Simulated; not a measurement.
# SeRb2Cl6, r2SCAN: a self-consistent calculation at fixed positions

Program: an electronic-structure code (development build), plane waves with its own PAW datasets. The cell is strained, with displaced atoms. It was generated, and needn't be a real material.

## Input

Lengths are in Å, energies in eV and positions fractional. Keys for the starting density, mixing and convergence are left out.

```yaml
crystal:
  lattice:
    - [-0.00099, 5.002312, 5.002211]
    - [4.999282, 0.000429, 5.000793]
    - [5.000054, 5.001666, -0.000343]
  atoms:
    - { symbol: Se, position: [0.006998, 0.994843, 0.002155] }
    - { symbol: Rb, position: [0.235398, 0.276681, 0.257478] }
    - { symbol: Rb, position: [0.737172, 0.755182, 0.746158] }
    - { symbol: Cl, position: [0.76268, 0.253653, 0.226519] }
    - { symbol: Cl, position: [0.263673, 0.75528, 0.226366] }
    - { symbol: Cl, position: [0.245433, 0.768689, 0.759608] }
    - { symbol: Cl, position: [0.752993, 0.246339, 0.772037] }
    - { symbol: Cl, position: [0.250503, 0.228679, 0.763411] }
    - { symbol: Cl, position: [0.756809, 0.76235, 0.229023] }
kpoints:
  mp_grid: { grid: [3, 3, 3], shift: [0.0, 0.0, 0.0] }
magnetization:
  spin_polarized: false
scf:
  occupations: { method: fermi_dirac }
  lower_state_search: "off"
hamiltonian:
  pseudopotentials: { kind: paw }
  xc: r2scan
basis:
  ecutwfc: 500
```

## Result

- Free energy: -18547.0335 eV per cell, -2060.7815 eV per atom (its zero depends on the PAW datasets)
- Energy extrapolated to zero smearing: -18547.0335 eV per cell
- Valence electrons: 76
- k-points at the start of the run: 14
- Spin: not polarised

Electrons near each atom are the smooth valence density's integral over a sphere (radii in Å: Se 1.40, Rb 1.40, Cl 1.28). The spheres may overlap, only waves up to 11 Å⁻¹ are summed, and the values aren't ionic charges.

| Atom | Electrons |
|---|---|
| Se 1 | 14.86 |
| Rb 2 | 7.45 |
| Rb 3 | 7.45 |
| Cl 4 | 6.20 |
| Cl 5 | 6.19 |
| Cl 6 | 6.21 |
| Cl 7 | 6.19 |
| Cl 8 | 6.20 |
| Cl 9 | 6.19 |

Long-wave Fourier components of the smooth valence density, as the integral over the cell of the density times exp(-iG·r), in electrons:

| h k l | d, Å | Re | Im |
|---|---|---|---|
| 1 0 0 | 5.776 | 14.4 | -0.56 |
| 0 0 1 | 5.775 | 17.6 | -0.11 |
| 1 1 1 | 5.774 | 17.5 | -0.50 |
| 0 1 0 | 5.774 | 15.1 | 0.50 |
| 1 0 1 | 5.002 | 11.4 | -1.01 |
| 1 1 0 | 5.002 | 11.4 | -1.71 |
| 0 1 1 | 5.000 | 11.5 | 2.55 |
| 2 1 1 | 3.537 | 12.9 | 0.00 |
| 1 0 -1 | 3.537 | 13.0 | 1.13 |
| 0 1 -1 | 3.536 | 13.2 | -1.26 |
| 1 -1 0 | 3.536 | 12.7 | 0.56 |
| 1 1 2 | 3.536 | 13.2 | 0.09 |
| 1 2 1 | 3.536 | 12.9 | -1.09 |
| 2 1 0 | 3.017 | 9.87 | -0.53 |

This state isn't known to be the ground state.
